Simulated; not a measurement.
# Al2H6, PBE: a self-consistent calculation at fixed positions

Program: an electronic-structure code (development build), plane waves with its own PAW datasets. The cell is strained, with displaced atoms. It was generated, and needn't be a real material.

## Input

Lengths are in Å, energies in eV and positions fractional. Keys for the starting density, mixing and convergence are left out.

```yaml
crystal:
  lattice:
    - [2.217223, 3.812865, 0.007757]
    - [-2.196655, 3.80099, 0.00566]
    - [-0.005002, -2.531101, 3.899505]
  atoms:
    - { symbol: Al, position: [0.050511, 0.930098, 0.978891] }
    - { symbol: Al, position: [0.443755, 0.51186, 0.465593] }
    - { symbol: H, position: [0.866805, 0.650332, 0.756885] }
    - { symbol: H, position: [0.225165, 0.858736, 0.714477] }
    - { symbol: H, position: [0.622836, 0.261406, 0.772691] }
    - { symbol: H, position: [0.107089, 0.376617, 0.252205] }
    - { symbol: H, position: [0.721308, 0.131074, 0.269127] }
    - { symbol: H, position: [0.380734, 0.701168, 0.24642] }
kpoints:
  mp_grid: { grid: [5, 5, 5], shift: [0.5, 0.0, 0.0] }
magnetization:
  spin_polarized: false
scf:
  occupations: { method: fermi_dirac }
  lower_state_search: "off"
hamiltonian:
  pseudopotentials: { kind: paw }
  xc: pbe
basis:
  ecutwfc: 420
```

## Result

- Free energy: -1168.9550 eV per cell, -146.1194 eV per atom (its zero depends on the PAW datasets)
- Energy extrapolated to zero smearing: -1168.9550 eV per cell
- Valence electrons: 12
- k-points at the start of the run: 63
- Spin: not polarised

Electrons near each atom are the smooth valence density's integral over a sphere (radii in Å: Al 1.40, H 0.66). The spheres may overlap, only waves up to 11 Å⁻¹ are summed, and the values aren't ionic charges.

| Atom | Electrons |
|---|---|
| Al 1 | 2.56 |
| Al 2 | 2.83 |
| H 3 | 0.78 |
| H 4 | 0.81 |
| H 5 | 0.69 |
| H 6 | 0.75 |
| H 7 | 0.71 |
| H 8 | 0.83 |

Long-wave Fourier components of the smooth valence density, as its integral over the cell times exp(-iG·r), in electrons:

| h k l | d, Å | Re | Im |
|---|---|---|---|
| 0 0 1 | 3.904 | -0.14 | -0.08 |
| 1 0 0 | 3.641 | -0.02 | -0.40 |
| 0 1 0 | 3.624 | -0.42 | 0.45 |
| 1 1 -1 | 3.617 | -0.10 | -0.07 |
| 1 0 -1 | 3.200 | 1.67 | -0.21 |
| 1 1 0 | 3.197 | 1.99 | 0.73 |
| 0 1 -1 | 3.192 | 1.76 | -0.35 |
| 1 0 1 | 2.328 | -0.54 | 0.45 |
| 0 1 1 | 2.323 | -0.86 | 0.25 |
| 1 1 -2 | 2.317 | -0.23 | -0.19 |
| 1 -1 0 | 2.207 | -1.53 | -0.04 |
| 2 1 -1 | 2.205 | -1.32 | -0.25 |
| 1 2 -1 | 2.195 | -2.01 | -0.17 |
| 1 1 1 | 1.998 | -0.20 | 0.08 |

This state isn't known to be the ground state.
